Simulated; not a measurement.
# P10Al4Mg3, r2SCAN: a self-consistent calculation at fixed positions

Program: an electronic-structure code (development build), plane waves with its own PAW datasets. The system is an isolated atom, molecule or cluster in a periodic box.

## Input

Lengths are in Å, energies in eV and positions fractional. Keys for the starting density, mixing and convergence are left out.

```yaml
crystal:
  lattice:
    - [15.947529, 0.0, 0.0]
    - [0.0, 15.947529, 0.0]
    - [0.0, 0.0, 15.947529]
  atoms:
    - { symbol: P, position: [0.385814572, 0.302224887, 0.5] }
    - { symbol: P, position: [0.271629144, 0.5, 0.5] }
    - { symbol: Al, position: [0.499997716, 0.368151243, 0.544018858] }
    - { symbol: P, position: [0.499997716, 0.368151243, 0.684572369] }
    - { symbol: P, position: [0.614185428, 0.302224887, 0.5] }
    - { symbol: Al, position: [0.385812288, 0.565926356, 0.544018858] }
    - { symbol: Al, position: [0.5, 0.5, 0.640553511] }
    - { symbol: P, position: [0.385812288, 0.565926356, 0.684572369] }
    - { symbol: P, position: [0.5, 0.5, 0.5] }
    - { symbol: Mg, position: [0.38581343, 0.434075622, 0.395597812] }
    - { symbol: P, position: [0.385814572, 0.697775113, 0.5] }
    - { symbol: Al, position: [0.614183144, 0.565926356, 0.544018858] }
    - { symbol: P, position: [0.614183144, 0.565926356, 0.684572369] }
    - { symbol: P, position: [0.728370856, 0.5, 0.5] }
    - { symbol: Mg, position: [0.614184286, 0.434075622, 0.395597812] }
    - { symbol: P, position: [0.614185428, 0.697775113, 0.5] }
    - { symbol: Mg, position: [0.499998858, 0.631850734, 0.395597812] }
kpoints:
  mp_grid: { grid: [1, 1, 1], shift: [0.0, 0.0, 0.0] }
magnetization:
  spin_polarized: false
scf:
  occupations: { method: fermi_dirac }
  lower_state_search: "off"
hamiltonian:
  pseudopotentials: { kind: paw }
  xc: r2scan
basis:
  ecutwfc: 500
```

## Result

- Free energy: -15516.6840 eV per cell, -912.7461 eV per atom (its zero depends on the PAW datasets)
- Energy extrapolated to zero smearing: -15516.4730 eV per cell
- Valence electrons: 92
- k-points at the start of the run: 1
- Spin: not polarised

Electrons near each atom are the smooth valence density's integral over a sphere (radii in Å: P 1.39, Al 1.40, Mg 1.40). The spheres may overlap, only waves up to 11 Å⁻¹ are summed, and the values aren't ionic charges.

| Atom | Electrons |
|---|---|
| P 1 | 4.17 |
| P 2 | 4.17 |
| Al 3 | 2.96 |
| P 4 | 4.32 |
| P 5 | 4.17 |
| Al 6 | 2.96 |
| Al 7 | 3.05 |
| P 8 | 4.32 |
| P 9 | 5.24 |
| Mg 10 | 8.78 |
| P 11 | 4.17 |
| Al 12 | 2.96 |
| P 13 | 4.32 |
| P 14 | 4.17 |
| Mg 15 | 8.78 |
| P 16 | 4.17 |
| Mg 17 | 8.78 |

Long-wave Fourier components of the smooth valence density, as its integral over the cell times exp(-iG·r), in electrons:

| h k l | d, Å | Re | Im |
|---|---|---|---|
| 0 0 1 | 15.947 | -73.1 | 0.45 |
| 0 1 0 | 15.947 | -67.0 | -0.14 |
| 1 0 0 | 15.947 | -66.9 | 0.00 |
| 0 1 1 | 11.277 | 51.1 | -0.10 |
| 0 1 -1 | 11.277 | 52.5 | 0.56 |
| 1 0 1 | 11.277 | 51.8 | -0.33 |
| 1 0 -1 | 11.277 | 51.8 | 0.33 |
| 1 1 0 | 11.277 | 47.5 | -0.28 |
| 1 -1 0 | 11.277 | 47.5 | 0.28 |
| 1 1 1 | 9.207 | -36.9 | 0.74 |
| 1 1 -1 | 9.207 | -34.2 | 0.14 |
| 1 -1 1 | 9.207 | -34.2 | -0.14 |
| 1 -1 -1 | 9.207 | -36.9 | -0.74 |
| 0 0 2 | 7.974 | 35.0 | 11.1 |

This state isn't known to be the ground state.
